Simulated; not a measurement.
# OsBaF3, r2SCAN: a self-consistent calculation at fixed positions

Program: an electronic-structure code (development build), plane waves with its own PAW datasets. The cell is a known structure type with other elements put in, at an estimated volume. It was generated, and needn't be a real material.

## Input

Lengths are in Å, energies in eV and positions fractional. Keys for the starting density, mixing and convergence are left out.

```yaml
crystal:
  lattice:
    - [4.07506282, 0.0, 0.0]
    - [0.0, 4.07506282, 0.0]
    - [0.0, 0.0, 4.07506282]
  atoms:
    - { symbol: Os, position: [0.0, 0.0, 0.0] }
    - { symbol: Ba, position: [0.5, 0.5, 0.5] }
    - { symbol: F, position: [0.5, 0.0, 0.0] }
    - { symbol: F, position: [0.0, 0.5, 0.0] }
    - { symbol: F, position: [0.0, 0.0, 0.5] }
kpoints:
  mp_grid: { grid: [5, 5, 5], shift: [0.5, 0.5, 0.5] }
magnetization:
  spin_polarized: false
scf:
  occupations: { method: gaussian, width: 0.0264 }
  lower_state_search: "off"
hamiltonian:
  pseudopotentials: { kind: paw }
  xc: r2scan
basis:
  ecutwfc: 500
```

## Result

- Free energy: -19789.4720 eV per cell, -3957.8944 eV per atom (its zero depends on the PAW datasets)
- Energy extrapolated to zero smearing: -19789.4710 eV per cell
- Valence electrons: 47
- k-points at the start of the run: 10
- Spin: not polarised

Electrons near each atom are the smooth valence density's integral over a sphere (radii in Å: Os 1.40, Ba 1.40, F 0.96). The spheres may overlap, only waves up to 11 Å⁻¹ are summed, and the values aren't ionic charges.

| Atom | Electrons |
|---|---|
| Os 1 | 15.40 |
| Ba 2 | 7.39 |
| F 3 | 6.83 |
| F 4 | 6.83 |
| F 5 | 6.83 |

Long-wave Fourier components of the smooth valence density, as its integral over the cell times exp(-iG·r), in electrons:

| h k l | d, Å | Re | Im |
|---|---|---|---|
| 0 0 1 | 4.075 | 12.5 | 0.00 |
| 0 1 0 | 4.075 | 12.5 | 0.00 |
| 1 0 0 | 4.075 | 12.5 | 0.00 |
| 0 1 1 | 2.881 | 6.66 | 0.00 |
| 0 1 -1 | 2.881 | 6.66 | 0.00 |
| 1 0 1 | 2.881 | 6.66 | 0.00 |
| 1 0 -1 | 2.881 | 6.66 | 0.00 |
| 1 1 0 | 2.881 | 6.66 | 0.00 |
| 1 -1 0 | 2.881 | 6.66 | 0.00 |
| 1 1 1 | 2.353 | -8.93 | 0.00 |
| 1 1 -1 | 2.353 | -8.93 | 0.00 |
| 1 -1 1 | 2.353 | -8.93 | 0.00 |
| 1 -1 -1 | 2.353 | -8.93 | 0.00 |
| 0 0 2 | 2.038 | 18.5 | 0.00 |

This state isn't known to be the ground state.
